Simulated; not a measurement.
# Li2O8P2Ni2, a composed functional: a self-consistent calculation at fixed positions

Program: an electronic-structure code (development build), plane waves with its own PAW datasets. The cell matches entry 7222396 of the Crystallography Open Database, at 1.017 times its volume per atom.

## Input

Lengths are in Å, energies in eV and positions fractional. Keys for the starting density, mixing and convergence are left out.

```yaml
crystal:
  lattice:
    - [2.694423, 4.086995, 0.0]
    - [2.694423, -4.086995, 0.0]
    - [0.0, 0.0, -6.159357]
  atoms:
    - { symbol: Li, position: [0.675, 0.325, 0.75] }
    - { symbol: Li, position: [0.325, 0.675, 0.25] }
    - { symbol: O, position: [0.246, 0.754, 0.956] }
    - { symbol: O, position: [0.754, 0.246, 0.456] }
    - { symbol: O, position: [0.754, 0.246, 0.044] }
    - { symbol: O, position: [0.246, 0.754, 0.544] }
    - { symbol: P, position: [0.3504, 0.6496, 0.75] }
    - { symbol: P, position: [0.6496, 0.3504, 0.25] }
    - { symbol: O, position: [0.693, 0.761, 0.75] }
    - { symbol: O, position: [0.307, 0.239, 0.25] }
    - { symbol: O, position: [0.761, 0.693, 0.25] }
    - { symbol: O, position: [0.239, 0.307, 0.75] }
    - { symbol: Ni, position: [0.0, 0.0, 0.0] }
    - { symbol: Ni, position: [0.0, 0.0, 0.5] }
kpoints:
  mp_grid: { grid: [4, 4, 3], shift: [0.5, 0.5, 0.0] }
magnetization:
  spin_polarized: false
scf:
  occupations: { method: cold, width: 0.2762 }
  lower_state_search: "off"
hamiltonian:
  pseudopotentials: { kind: paw }
  xc: { exchange: r2scan, correlation: pbe }
basis:
  ecutwfc: 500
```

## Result

- Free energy: -18173.3517 eV per cell, -1298.0966 eV per atom (its zero depends on the PAW datasets)
- Energy extrapolated to zero smearing: -18173.3164 eV per cell
- Valence electrons: 100
- k-points at the start of the run: 12
- Spin: not polarised

Electrons near each atom are the smooth valence density's integral over a sphere (radii in Å: Li 1.40, O 0.95, P 1.39, Ni 1.38). The spheres may overlap, only waves up to 11 Å⁻¹ are summed, and the values aren't ionic charges.

| Atom | Electrons |
|---|---|
| Li 1 | 3.43 |
| Li 2 | 3.43 |
| O 3 | 5.97 |
| O 4 | 5.97 |
| O 5 | 5.97 |
| O 6 | 5.97 |
| P 7 | 9.84 |
| P 8 | 9.84 |
| O 9 | 5.94 |
| O 10 | 5.94 |
| O 11 | 5.94 |
| O 12 | 5.94 |
| Ni 13 | 17.43 |
| Ni 14 | 17.43 |

Long-wave Fourier components of the smooth valence density, as its integral over the cell times exp(-iG·r), in electrons:

| h k l | d, Å | Re | Im |
|---|---|---|---|
| 0 1 0 | 4.499 | 23.1 | 0.00 |
| 1 0 0 | 4.499 | 23.1 | 0.00 |
| 1 -1 0 | 4.087 | 24.2 | 0.00 |
| 0 1 1 | 3.633 | -5.88 | 0.00 |
| 0 1 -1 | 3.633 | 5.88 | 0.00 |
| 1 0 1 | 3.633 | 5.88 | 0.00 |
| 1 0 -1 | 3.633 | -5.88 | 0.00 |
| 1 -1 1 | 3.405 | -8.17 | 0.00 |
| 1 -1 -1 | 3.405 | 8.17 | 0.00 |
| 0 0 2 | 3.080 | 17.9 | 0.00 |
| 1 1 0 | 2.694 | 32.0 | 0.00 |
| 0 1 2 | 2.541 | 30.1 | 0.00 |
| 0 1 -2 | 2.541 | 30.1 | 0.00 |
| 1 0 2 | 2.541 | 30.1 | 0.00 |

This state isn't known to be the ground state.
